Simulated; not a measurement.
# ZrPd2, a composed functional: a self-consistent calculation at fixed positions

Program: an electronic-structure code (development build), plane waves with its own PAW datasets. The cell is a known structure type with other elements put in, at an estimated volume. It was generated, and needn't be a real material.

## Input

Lengths are in Å, energies in eV and positions fractional. Keys for the starting density, mixing and convergence are left out.

```yaml
crystal:
  lattice:
    - [2.03224803, 3.51995348, 0.0]
    - [-2.03224803, 3.51995348, 0.0]
    - [0.0, 0.0, 3.2167606]
  atoms:
    - { symbol: Zr, position: [0.0, 0.0, 0.0] }
    - { symbol: Pd, position: [0.3333, 0.3334, 0.5] }
    - { symbol: Pd, position: [0.6666, 0.6667, 0.5] }
kpoints:
  mp_grid: { grid: [5, 5, 6], shift: [0.0, 0.0, 0.0] }
magnetization:
  spin_polarized: false
scf:
  occupations: { method: gaussian, width: 0.0418 }
  lower_state_search: "off"
hamiltonian:
  pseudopotentials: { kind: paw }
  xc:
    exchange: { pbe: { weight: 1.0, kappa: 0.836, mu: 0.2322 } }
    correlation: lyp
basis:
  ecutwfc: 420
```

## Result

- Free energy: -18150.2321 eV per cell, -6050.0774 eV per atom (its zero depends on the PAW datasets)
- Energy extrapolated to zero smearing: -18150.2289 eV per cell
- Valence electrons: 48
- k-points at the start of the run: 36
- Spin: not polarised

Electrons near each atom are the smooth valence density's integral over a sphere (radii in Å: Zr 1.40, Pd 1.40). The spheres may overlap, only waves up to 11 Å⁻¹ are summed, and the values aren't ionic charges.

| Atom | Electrons |
|---|---|
| Zr 1 | 10.21 |
| Pd 2 | 18.01 |
| Pd 3 | 18.01 |

Long-wave Fourier components of the smooth valence density, as the integral over the cell of the density times exp(-iG·r), in electrons:

| h k l | d, Å | Re | Im |
|---|---|---|---|
| 0 1 0 | 3.520 | -6.05 | 0.00 |
| 1 0 0 | 3.520 | -6.05 | 0.00 |
| 1 1 0 | 3.520 | -6.04 | 0.00 |
| 0 0 1 | 3.217 | -18.2 | 0.00 |
| 0 1 1 | 2.375 | 13.6 | 0.00 |
| 0 1 -1 | 2.375 | 13.6 | 0.00 |
| 1 0 1 | 2.375 | 13.6 | 0.00 |
| 1 0 -1 | 2.375 | 13.6 | 0.00 |
| 1 1 1 | 2.375 | 13.6 | 0.00 |
| 1 1 -1 | 2.375 | 13.6 | 0.00 |
| 1 -1 0 | 2.032 | 18.4 | 0.01 |
| 1 2 0 | 2.032 | 18.4 | 0.00 |
| 2 1 0 | 2.032 | 18.4 | 0.00 |
| 0 2 0 | 1.760 | -3.65 | 0.00 |

This state isn't known to be the ground state.
